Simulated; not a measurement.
# CeCuSb3, r2SCAN: a self-consistent calculation at fixed positions

Program: an electronic-structure code (development build), plane waves with its own PAW datasets. The cell is a known structure type with other elements put in, at an estimated volume. It was generated, and needn't be a real material.

## Input

Lengths are in Å, energies in eV and positions fractional. Keys for the starting density, mixing and convergence are left out.

```yaml
crystal:
  lattice:
    - [0.0, 4.625756, 0.0]
    - [4.625756, 0.0, 0.0]
    - [2.312878, 2.312878, -5.681731]
  atoms:
    - { symbol: Ce, position: [0.1365, 0.1365, 0.727] }
    - { symbol: Cu, position: [0.5221, 0.5221, 0.9558] }
    - { symbol: Sb, position: [0.8858, 0.3858, 0.2284] }
    - { symbol: Sb, position: [0.3858, 0.8858, 0.2284] }
    - { symbol: Sb, position: [0.7504, 0.7504, 0.4992] }
kpoints:
  mp_grid: { grid: [4, 4, 3], shift: [0.5, 0.5, 0.5] }
magnetization:
  spin_polarized: false
scf:
  occupations: { method: fermi_dirac }
  lower_state_search: standard
hamiltonian:
  pseudopotentials: { kind: paw }
  xc: r2scan
basis:
  ecutwfc: 500
```

## Result

- Free energy: -32717.5293 eV per cell, -6543.5059 eV per atom (its zero depends on the PAW datasets)
- Energy extrapolated to zero smearing: -32717.3729 eV per cell
- Valence electrons: 76
- k-points at the start of the run: 16
- Spin: not polarised

Electrons near each atom are the smooth valence density's integral over a sphere (radii in Å: Ce 1.40, Cu 1.40, Sb 1.40). The spheres may overlap, only waves up to 11 Å⁻¹ are summed, and the values aren't ionic charges.

| Atom | Electrons |
|---|---|
| Ce 1 | 9.22 |
| Cu 2 | 18.53 |
| Sb 3 | 13.21 |
| Sb 4 | 13.21 |
| Sb 5 | 13.37 |

Long-wave Fourier components of the smooth valence density, as its integral over the cell times exp(-iG·r), in electrons:

| h k l | d, Å | Re | Im |
|---|---|---|---|
| 0 0 1 | 5.682 | 6.38 | -11.5 |
| 0 1 0 | 4.284 | -11.7 | 8.15 |
| 0 1 1 | 4.284 | -11.7 | -8.14 |
| 1 0 0 | 4.284 | -11.7 | 8.15 |
| 1 0 1 | 4.284 | -11.7 | -8.14 |
| 1 1 1 | 3.271 | 10.8 | 0.00 |
| 1 -1 0 | 3.271 | 10.8 | 0.00 |
| 0 1 2 | 2.931 | -16.9 | 5.17 |
| 0 1 -1 | 2.931 | -16.9 | -5.17 |
| 1 0 2 | 2.931 | -16.9 | 5.17 |
| 1 0 -1 | 2.931 | -16.9 | -5.17 |
| 0 0 2 | 2.841 | 0.30 | 1.93 |
| 1 1 0 | 2.835 | 2.31 | -24.7 |
| 1 1 2 | 2.835 | 2.32 | 24.6 |

This state isn't known to be the ground state.
